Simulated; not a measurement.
# TaI2Pb, LDA with spin-orbit coupling: a self-consistent calculation at fixed positions

Program: an electronic-structure code (development build), plane waves with its own PAW datasets. The cell is a known structure type with other elements put in, at an estimated volume. It was generated, and needn't be a real material.

## Input

Lengths are in Å, energies in eV and positions fractional. Keys for the starting density, mixing and convergence are left out.

```yaml
crystal:
  lattice:
    - [3.777699, 0.0, 0.0]
    - [-1.88885, 3.271586, 0.0]
    - [0.0, 0.0, 10.267875]
  atoms:
    - { symbol: Ta, position: [0.3333, 0.6667, 0.5] }
    - { symbol: I, position: [0.0, 0.0, 0.31] }
    - { symbol: I, position: [0.0, 0.0, 0.69] }
    - { symbol: Pb, position: [0.0, 0.0, 0.0] }
kpoints:
  mp_grid: { grid: [6, 6, 2], shift: [0.0, 0.0, 0.0] }
magnetization:
  noncollinear: true
  spin_orbit: true
scf:
  occupations: { method: methfessel_paxton, width: 0.1198 }
hamiltonian:
  pseudopotentials: { kind: paw_fr }
  xc: lda
basis:
  ecutwfc: 420
```

## Result

- Free energy: -36059.8667 eV per cell, -9014.9667 eV per atom (its zero depends on the PAW datasets)
- Energy extrapolated to zero smearing: -36059.8669 eV per cell
- Valence electrons: 61
- k-points at the start of the run: 26
- Spin: spinor wavefunctions, with every site's spin moment under 0.01 μB

Electrons near each atom are the smooth valence density's integral over a sphere (radii in Å: Ta 1.40, I 1.40, Pb 1.40). The spheres may overlap, only waves up to 11 Å⁻¹ are summed, and the values aren't ionic charges.

| Atom | Electrons |
|---|---|
| Ta 1 | 10.98 |
| I 2 | 15.12 |
| I 3 | 15.12 |
| Pb 4 | 11.97 |

Long-wave Fourier components of the smooth valence density, as its integral over the cell times exp(-iG·r), in electrons:

| h k l | d, Å | Re | Im |
|---|---|---|---|
| 0 0 1 | 10.268 | -10.8 | 0.00 |
| 0 0 2 | 5.134 | 0.90 | 0.00 |
| 0 0 3 | 3.423 | 21.2 | 0.00 |
| 0 1 0 | 3.272 | 26.1 | 6.18 |
| 1 0 0 | 3.272 | 26.1 | -6.18 |
| 1 -1 0 | 3.272 | 26.1 | 6.17 |
| 0 1 1 | 3.117 | 3.48 | -5.85 |
| 0 1 -1 | 3.117 | 3.48 | -5.85 |
| 1 0 1 | 3.117 | 3.48 | 5.85 |
| 1 0 -1 | 3.117 | 3.48 | 5.85 |
| 1 -1 1 | 3.117 | 3.48 | -5.85 |
| 1 -1 -1 | 3.117 | 3.48 | -5.85 |
| 0 1 2 | 2.759 | -9.77 | 5.01 |
| 0 1 -2 | 2.759 | -9.77 | 5.01 |

This state isn't known to be the ground state.
